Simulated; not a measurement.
# NdNi5, r2SCAN: a self-consistent calculation at fixed positions

Program: an electronic-structure code (development build), plane waves with its own PAW datasets. The cell matches entry 2311048 of the Crystallography Open Database, at 0.962 times its volume per atom.

## Input

Lengths are in Å, energies in eV and positions fractional. Keys for the starting density, mixing and convergence are left out.

```yaml
crystal:
  lattice:
    - [4.88400794, 0.0, 0.0]
    - [-2.44200397, 4.2296713, 0.0]
    - [0.0, 0.0, 3.9255658]
  atoms:
    - { symbol: Nd, position: [0.0, 0.0, 0.0], spin: 3.0 }
    - { symbol: Ni, position: [0.3333, 0.6667, 0.0], spin: -2.0 }
    - { symbol: Ni, position: [0.6666, 0.3333, 0.0], spin: 2.0 }
    - { symbol: Ni, position: [0.5, 0.0, 0.5], spin: -2.0 }
    - { symbol: Ni, position: [0.5, 0.5, 0.5], spin: 2.0 }
    - { symbol: Ni, position: [0.0, 0.5, 0.5], spin: -2.0 }
kpoints:
  mp_grid: { grid: [4, 4, 5], shift: [0.0, 0.0, 0.0] }
magnetization:
  spin_polarized: true
scf:
  occupations: { method: fermi_dirac }
hamiltonian:
  pseudopotentials: { kind: paw }
  xc: r2scan
basis:
  ecutwfc: 500
```

## Result

- Free energy: -36573.3268 eV per cell, -6095.5545 eV per atom (its zero depends on the PAW datasets)
- Energy extrapolated to zero smearing: -36573.2409 eV per cell
- Valence electrons: 104
- k-points at the start of the run: 42 (the crystal's symmetry wasn't imposed)
- Spin: collinear
- Total spin moment of the cell: about 1.1 μB

Electrons near each atom are the smooth valence density's integral over a sphere (radii in Å: Nd 1.40, Ni 1.38). The spheres may overlap, only waves up to 11 Å⁻¹ are summed, and the values aren't ionic charges. The spin moments are the program's own, from other spheres that don't overlap.

| Atom | Electrons | Spin moment, μB |
|---|---|---|
| Nd 1 | 11.63 | 3.11 |
| Ni 2 | 18.00 | -0.45 |
| Ni 3 | 18.00 | -0.45 |
| Ni 4 | 17.99 | -0.54 |
| Ni 5 | 17.99 | -0.54 |
| Ni 6 | 17.99 | -0.54 |

Long-wave Fourier components of the smooth valence density, as its integral over the cell times exp(-iG·r), in electrons:

| h k l | d, Å | Re | Im |
|---|---|---|---|
| 1 0 0 | 4.230 | -21.8 | 0.00 |
| 1 -1 0 | 4.230 | -21.8 | 0.00 |
| 0 1 0 | 4.230 | -21.8 | 0.00 |
| 0 0 1 | 3.926 | -6.42 | 0.00 |
| 1 0 1 | 2.877 | 6.19 | 0.00 |
| 1 0 -1 | 2.877 | 6.19 | 0.00 |
| 1 -1 1 | 2.877 | 6.19 | 0.00 |
| 1 -1 -1 | 2.877 | 6.19 | 0.00 |
| 0 1 1 | 2.877 | 6.19 | 0.00 |
| 0 1 -1 | 2.877 | 6.20 | 0.00 |
| 2 -1 0 | 2.442 | 16.9 | 0.02 |
| 1 1 0 | 2.442 | 16.9 | 0.01 |
| 1 -2 0 | 2.442 | 16.9 | 0.01 |
| 2 0 0 | 2.115 | 25.4 | -0.01 |

This state isn't known to be the ground state. An open f shell has many self-consistent states, and a run often ends in a higher one.
